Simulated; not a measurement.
# Se8SnTl6, r2SCAN: a self-consistent calculation at fixed positions

Program: an electronic-structure code (development build), plane waves with its own PAW datasets. The cell is a known structure type with other elements put in, then strained and with its atoms displaced. It was generated, and needn't be a real material.

## Input

Lengths are in Å, energies in eV and positions fractional. Keys for the starting density, mixing and convergence are left out.

```yaml
crystal:
  lattice:
    - [7.50867, -0.07928, -0.012624]
    - [-0.039959, 7.417778, -0.061615]
    - [0.026284, -0.023321, 7.498366]
  atoms:
    - { symbol: Se, position: [0.333939, 0.127782, 0.735009] }
    - { symbol: Se, position: [0.744544, 0.367634, 0.118676] }
    - { symbol: Se, position: [0.126409, 0.735922, 0.367834] }
    - { symbol: Se, position: [0.607563, 0.897266, 0.264264] }
    - { symbol: Se, position: [0.213307, 0.624238, 0.896935] }
    - { symbol: Se, position: [0.891931, 0.276532, 0.639128] }
    - { symbol: Se, position: [0.247563, 0.238231, 0.224825] }
    - { symbol: Se, position: [0.758039, 0.756747, 0.731096] }
    - { symbol: Sn, position: [0.989544, 0.980271, 0.021198] }
    - { symbol: Tl, position: [0.223549, 0.436808, 0.545] }
    - { symbol: Tl, position: [0.578248, 0.22447, 0.434999] }
    - { symbol: Tl, position: [0.419415, 0.57753, 0.21782] }
    - { symbol: Tl, position: [0.819839, 0.581817, 0.456558] }
    - { symbol: Tl, position: [0.46757, 0.783826, 0.594537] }
    - { symbol: Tl, position: [0.595589, 0.455122, 0.777911] }
kpoints:
  mp_grid: { grid: [3, 3, 3], shift: [0.5, 0.5, 0.0] }
magnetization:
  spin_polarized: false
scf:
  occupations: { method: gaussian, width: 0.0117 }
  lower_state_search: "off"
hamiltonian:
  pseudopotentials: { kind: paw }
  xc: r2scan
basis:
  ecutwfc: 500
```

## Result

- Free energy: -118611.6194 eV per cell, -7907.4413 eV per atom (its zero depends on the PAW datasets)
- Energy extrapolated to zero smearing: -118611.6191 eV per cell
- Valence electrons: 220
- k-points at the start of the run: 14
- Spin: not polarised

Electrons near each atom are the smooth valence density's integral over a sphere (radii in Å: Se 1.40, Sn 1.40, Tl 1.40). The spheres may overlap, only waves up to 11 Å⁻¹ are summed, and the values aren't ionic charges.

| Atom | Electrons |
|---|---|
| Se 1 | 14.85 |
| Se 2 | 14.86 |
| Se 3 | 15.03 |
| Se 4 | 14.96 |
| Se 5 | 14.84 |
| Se 6 | 14.98 |
| Se 7 | 14.88 |
| Se 8 | 15.28 |
| Sn 9 | 11.84 |
| Tl 10 | 11.32 |
| Tl 11 | 11.31 |
| Tl 12 | 11.30 |
| Tl 13 | 11.44 |
| Tl 14 | 11.40 |
| Tl 15 | 11.37 |

Long-wave Fourier components of the smooth valence density, as its integral over the cell times exp(-iG·r), in electrons:

| h k l | d, Å | Re | Im |
|---|---|---|---|
| 1 0 0 | 7.508 | -14.9 | -0.69 |
| 0 0 1 | 7.498 | -24.4 | -0.28 |
| 0 1 0 | 7.417 | -25.5 | 2.61 |
| 1 -1 0 | 5.319 | 1.19 | -1.84 |
| 1 0 1 | 5.310 | 3.50 | -0.31 |
| 0 1 -1 | 5.303 | 8.32 | 2.18 |
| 1 0 -1 | 5.301 | 14.2 | -8.13 |
| 0 1 1 | 5.243 | 6.60 | -6.47 |
| 1 1 0 | 5.235 | -1.10 | -0.25 |
| 1 -1 1 | 4.357 | 18.8 | 4.96 |
| 1 -1 -1 | 4.319 | 12.1 | -7.96 |
| 1 1 -1 | 4.306 | 14.2 | 7.83 |
| 1 1 1 | 4.279 | 40.1 | -3.85 |
| 2 0 0 | 3.754 | -33.0 | -6.43 |

This state isn't known to be the ground state.
